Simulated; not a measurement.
# Si2S2Zr2, a composed functional: a self-consistent calculation at fixed positions

Program: an electronic-structure code (development build), plane waves with its own PAW datasets. The cell is a known structure type with other elements put in, at an estimated volume. It was generated, and needn't be a real material.

## Input

Lengths are in Å, energies in eV and positions fractional. Keys for the starting density, mixing and convergence are left out.

```yaml
crystal:
  lattice:
    - [3.505655, 0.0, 0.0]
    - [0.0, 3.505655, 0.0]
    - [0.0, 0.0, 8.086996]
  atoms:
    - { symbol: Si, position: [0.0, 0.0, 0.0] }
    - { symbol: Si, position: [0.5, 0.5, 0.0] }
    - { symbol: S, position: [0.5, 0.0, 0.6219] }
    - { symbol: S, position: [0.0, 0.5, 0.3781] }
    - { symbol: Zr, position: [0.5, 0.0, 0.2574] }
    - { symbol: Zr, position: [0.0, 0.5, 0.7426] }
kpoints:
  mp_grid: { grid: [3, 3, 1], shift: [0, 0, 0] }
magnetization:
  spin_polarized: false
scf:
  occupations: { method: fermi_dirac, width: 0.0427 }
hamiltonian:
  pseudopotentials: { kind: paw }
  xc: { preset: r2scan0, exx: 0.235 }
basis:
  ecutwfc: 500
```

## Result

The hybrid ran on the mesh above. Its free energy and density were then corrected to a 5×5×3 mesh, by adding the change that an r2SCAN run showed between the two meshes.

- Free energy: -11485.9750 eV per cell, -1914.3292 eV per atom (its zero depends on the PAW datasets)
- Valence electrons: 44
- k-points at the start of the run: 3
- Spin: not polarised

Electrons near each atom are the smooth valence density's integral over a sphere (radii in Å: Si 1.40, S 1.32, Zr 1.40). The spheres may overlap, only waves up to 11 Å⁻¹ are summed, and the values aren't ionic charges.

| Atom | Electrons |
|---|---|
| Si 1 | 3.80 |
| Si 2 | 3.80 |
| S 3 | 5.51 |
| S 4 | 5.51 |
| Zr 5 | 10.09 |
| Zr 6 | 10.09 |

Long-wave Fourier components of the smooth valence density, as its integral over the cell times exp(-iG·r), in electrons:

| h k l | d, Å | Re | Im |
|---|---|---|---|
| 0 0 1 | 8.087 | -1.93 | 0.00 |
| 0 0 2 | 4.043 | -11.2 | 0.00 |
| 0 1 1 | 3.216 | 0.00 | -8.56 |
| 0 1 -1 | 3.216 | 0.00 | 8.56 |
| 1 0 1 | 3.216 | 0.00 | 8.56 |
| 1 0 -1 | 3.216 | 0.00 | -8.56 |
| 0 0 3 | 2.696 | 5.51 | 0.00 |
| 0 1 2 | 2.649 | 0.00 | -3.36 |
| 0 1 -2 | 2.649 | 0.00 | 3.36 |
| 1 0 2 | 2.649 | 0.00 | 3.36 |
| 1 0 -2 | 2.649 | 0.00 | -3.36 |
| 1 1 0 | 2.479 | -11.5 | 0.00 |
| 1 -1 0 | 2.479 | -11.5 | 0.00 |
| 1 1 1 | 2.370 | 3.43 | 0.00 |

This state isn't known to be the ground state.
